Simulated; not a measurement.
# Hf2O8Gd2, PBE: a self-consistent calculation at fixed positions

Program: an electronic-structure code (development build), plane waves with its own PAW datasets. The cell is a known structure type with other elements put in, at an estimated volume. It was generated, and needn't be a real material.

## Input

Lengths are in Å, energies in eV and positions fractional. Keys for the starting density, mixing and convergence are left out.

```yaml
crystal:
  lattice:
    - [5.440719, 0.0, 0.0]
    - [0.0, 5.593091, 0.0]
    - [-0.611583, 0.0, 5.213998]
  atoms:
    - { symbol: Hf, position: [0.25, 0.3086, 0.0] }
    - { symbol: Hf, position: [0.75, 0.6914, 0.0] }
    - { symbol: O, position: [0.4943, 0.4363, 0.2708] }
    - { symbol: O, position: [0.0057, 0.4363, 0.7292] }
    - { symbol: O, position: [0.5057, 0.5637, 0.7292] }
    - { symbol: O, position: [0.9943, 0.5637, 0.2708] }
    - { symbol: O, position: [0.1031, 0.0862, 0.2539] }
    - { symbol: O, position: [0.3969, 0.0862, 0.7461] }
    - { symbol: O, position: [0.8969, 0.9138, 0.7461] }
    - { symbol: O, position: [0.6031, 0.9138, 0.2539] }
    - { symbol: Gd, position: [0.25, 0.7651, 0.5] }
    - { symbol: Gd, position: [0.75, 0.2349, 0.5] }
kpoints:
  mp_grid: { grid: [4, 3, 4], shift: [0.5, 0.5, 0.0] }
magnetization:
  spin_polarized: false
scf:
  occupations: { method: cold, width: 0.0222 }
  lower_state_search: "off"
hamiltonian:
  pseudopotentials: { kind: paw }
  xc: pbe
basis:
  ecutwfc: 420
```

## Result

- Free energy: -54645.8450 eV per cell, -4553.8204 eV per atom (its zero depends on the PAW datasets)
- Energy extrapolated to zero smearing: -54645.8462 eV per cell
- Valence electrons: 136
- k-points at the start of the run: 16
- Spin: not polarised

Electrons near each atom are the smooth valence density's integral over a sphere (radii in Å: Hf 1.40, O 0.95, Gd 1.40). The spheres may overlap, only waves up to 11 Å⁻¹ are summed, and the values aren't ionic charges.

| Atom | Electrons |
|---|---|
| Hf 1 | 24.44 |
| Hf 2 | 24.44 |
| O 3 | 5.78 |
| O 4 | 5.78 |
| O 5 | 5.78 |
| O 6 | 5.78 |
| O 7 | 5.62 |
| O 8 | 5.62 |
| O 9 | 5.62 |
| O 10 | 5.62 |
| Gd 11 | 16.04 |
| Gd 12 | 16.04 |

Long-wave Fourier components of the smooth valence density, as its integral over the cell times exp(-iG·r), in electrons:

| h k l | d, Å | Re | Im |
|---|---|---|---|
| 0 1 0 | 5.593 | -14.7 | 0.00 |
| 0 0 1 | 5.214 | 11.7 | 0.00 |
| 1 1 0 | 3.886 | -18.9 | 0.00 |
| 1 -1 0 | 3.886 | 18.9 | 0.00 |
| 0 1 1 | 3.814 | -14.5 | 0.00 |
| 0 1 -1 | 3.814 | -14.5 | 0.00 |
| 1 1 -1 | 3.249 | -55.5 | 0.00 |
| 1 -1 -1 | 3.249 | 55.5 | 0.00 |
| 1 1 1 | 2.998 | -53.4 | 0.00 |
| 1 -1 1 | 2.998 | 53.4 | 0.00 |
| 0 2 0 | 2.796 | -23.8 | 0.00 |
| 2 0 0 | 2.702 | -30.0 | 0.00 |
| 0 0 2 | 2.607 | 17.6 | 0.00 |
| 2 0 -1 | 2.522 | -0.94 | 0.00 |

This state isn't known to be the ground state.
